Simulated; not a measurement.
# BSi2Ni6, PBE: a self-consistent calculation at fixed positions

Program: an electronic-structure code (development build), plane waves with its own PAW datasets. The cell matches entry 1511270 of the Crystallography Open Database, at 0.981 times its volume per atom.

## Input

Lengths are in Å, energies in eV and positions fractional. Keys for the starting density, mixing and convergence are left out.

```yaml
crystal:
  lattice:
    - [6.066263, 0.0, 0.0]
    - [-3.033131, 5.253542, 0.0]
    - [0.0, 0.0, 2.876631]
  atoms:
    - { symbol: B, position: [0.0, 0.0, 0.5] }
    - { symbol: Si, position: [0.3333, 0.6667, 0.0] }
    - { symbol: Si, position: [0.6667, 0.3333, 0.0] }
    - { symbol: Ni, position: [0.608, 0.0, 0.5] }
    - { symbol: Ni, position: [0.392, 0.392, 0.5] }
    - { symbol: Ni, position: [0.0, 0.608, 0.5] }
    - { symbol: Ni, position: [0.247, 0.0, 0.0] }
    - { symbol: Ni, position: [0.753, 0.753, 0.0] }
    - { symbol: Ni, position: [0.0, 0.247, 0.0] }
kpoints:
  mp_grid: { grid: [4, 4, 6], shift: [0.0, 0.0, 0.0] }
magnetization:
  spin_polarized: false
scf:
  occupations: { method: fermi_dirac }
  lower_state_search: "off"
hamiltonian:
  pseudopotentials: { kind: paw }
  xc: pbe
basis:
  ecutwfc: 420
```

## Result

- Free energy: -36470.1708 eV per cell, -4052.2412 eV per atom (its zero depends on the PAW datasets)
- Energy extrapolated to zero smearing: -36470.0989 eV per cell
- Valence electrons: 119
- k-points at the start of the run: 28
- Spin: not polarised

Electrons near each atom are the smooth valence density's integral over a sphere (radii in Å: B 1.15, Si 1.40, Ni 1.38). The spheres may overlap, only waves up to 11 Å⁻¹ are summed, and the values aren't ionic charges.

| Atom | Electrons |
|---|---|
| B 1 | 3.06 |
| Si 2 | 4.05 |
| Si 3 | 4.05 |
| Ni 4 | 18.17 |
| Ni 5 | 18.17 |
| Ni 6 | 18.17 |
| Ni 7 | 18.31 |
| Ni 8 | 18.31 |
| Ni 9 | 18.31 |

Long-wave Fourier components of the smooth valence density, as its integral over the cell times exp(-iG·r), in electrons:

| h k l | d, Å | Re | Im |
|---|---|---|---|
| 0 1 0 | 5.253 | 7.49 | 0.00 |
| 1 0 0 | 5.253 | 7.49 | 0.00 |
| 1 -1 0 | 5.253 | 7.49 | 0.00 |
| 1 1 0 | 3.033 | -28.0 | 3.70 |
| 1 -2 0 | 3.033 | -28.0 | 3.70 |
| 2 -1 0 | 3.033 | -28.0 | -3.70 |
| 0 0 1 | 2.877 | 0.61 | 0.00 |
| 0 2 0 | 2.627 | 5.82 | 0.00 |
| 2 0 0 | 2.627 | 5.82 | 0.00 |
| 2 -2 0 | 2.627 | 5.82 | 0.00 |
| 0 1 1 | 2.523 | 18.2 | 0.00 |
| 0 1 -1 | 2.523 | 18.2 | 0.00 |
| 1 0 1 | 2.523 | 18.2 | 0.00 |
| 1 0 -1 | 2.523 | 18.2 | 0.00 |

This state isn't known to be the ground state.
